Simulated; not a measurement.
# Re2Ga2Si2, r2SCAN: a self-consistent calculation at fixed positions

Program: an electronic-structure code (development build), plane waves with its own PAW datasets. The cell is disordered. It was generated, and needn't be a real material.

## Input

Lengths are in Å, energies in eV and positions fractional. Keys for the starting density, mixing and convergence are left out.

```yaml
crystal:
  lattice:
    - [4.292044, -0.356069, 0.707538]
    - [-0.268384, 4.522817, -0.170549]
    - [-0.449307, 0.107641, 4.571405]
  atoms:
    - { symbol: Re, position: [0.70782, 0.067494, 0.399692] }
    - { symbol: Re, position: [0.390895, 0.512801, 0.312858] }
    - { symbol: Ga, position: [0.900127, 0.602255, 0.553392] }
    - { symbol: Ga, position: [0.908583, 0.487738, 0.040265] }
    - { symbol: Si, position: [0.56933, 0.81097, 0.871488] }
    - { symbol: Si, position: [0.206245, 0.991038, 0.14934] }
kpoints:
  mp_grid: { grid: [4, 4, 4], shift: [0.0, 0.5, 0.0] }
magnetization:
  spin_polarized: false
scf:
  occupations: { method: fermi_dirac, width: 0.146 }
  lower_state_search: "off"
hamiltonian:
  pseudopotentials: { kind: paw }
  xc: r2scan
basis:
  ecutwfc: 500
```

## Result

- Free energy: -30616.7378 eV per cell, -5102.7896 eV per atom (its zero depends on the PAW datasets)
- Energy extrapolated to zero smearing: -30616.6345 eV per cell
- Valence electrons: 64
- k-points at the start of the run: 32
- Spin: not polarised

Electrons near each atom are the smooth valence density's integral over a sphere (radii in Å: Re 1.40, Ga 1.40, Si 1.40). The spheres may overlap, only waves up to 11 Å⁻¹ are summed, and the values aren't ionic charges.

| Atom | Electrons |
|---|---|
| Re 1 | 14.02 |
| Re 2 | 14.13 |
| Ga 3 | 13.04 |
| Ga 4 | 12.76 |
| Si 5 | 3.92 |
| Si 6 | 3.98 |

Long-wave Fourier components of the smooth valence density, as its integral over the cell times exp(-iG·r), in electrons:

| h k l | d, Å | Re | Im |
|---|---|---|---|
| 0 0 1 | 4.585 | -10.5 | -16.6 |
| 0 1 0 | 4.486 | -17.3 | 4.11 |
| 1 0 0 | 4.309 | 4.71 | 14.5 |
| 1 -1 0 | 3.361 | -10.2 | -0.29 |
| 1 0 1 | 3.243 | 2.20 | 1.75 |
| 0 1 1 | 3.208 | -8.33 | 0.07 |
| 0 1 -1 | 3.205 | 0.23 | -5.12 |
| 1 0 -1 | 3.046 | 5.97 | -12.0 |
| 1 1 0 | 2.904 | -8.63 | 5.56 |
| 1 -1 1 | 2.776 | 5.77 | -4.02 |
| 1 -1 -1 | 2.651 | -11.5 | -1.42 |
| 1 1 1 | 2.502 | 4.22 | -19.3 |
| 1 1 -1 | 2.407 | -7.02 | -4.68 |
| 0 0 2 | 2.293 | 10.1 | 0.99 |

This state isn't known to be the ground state.
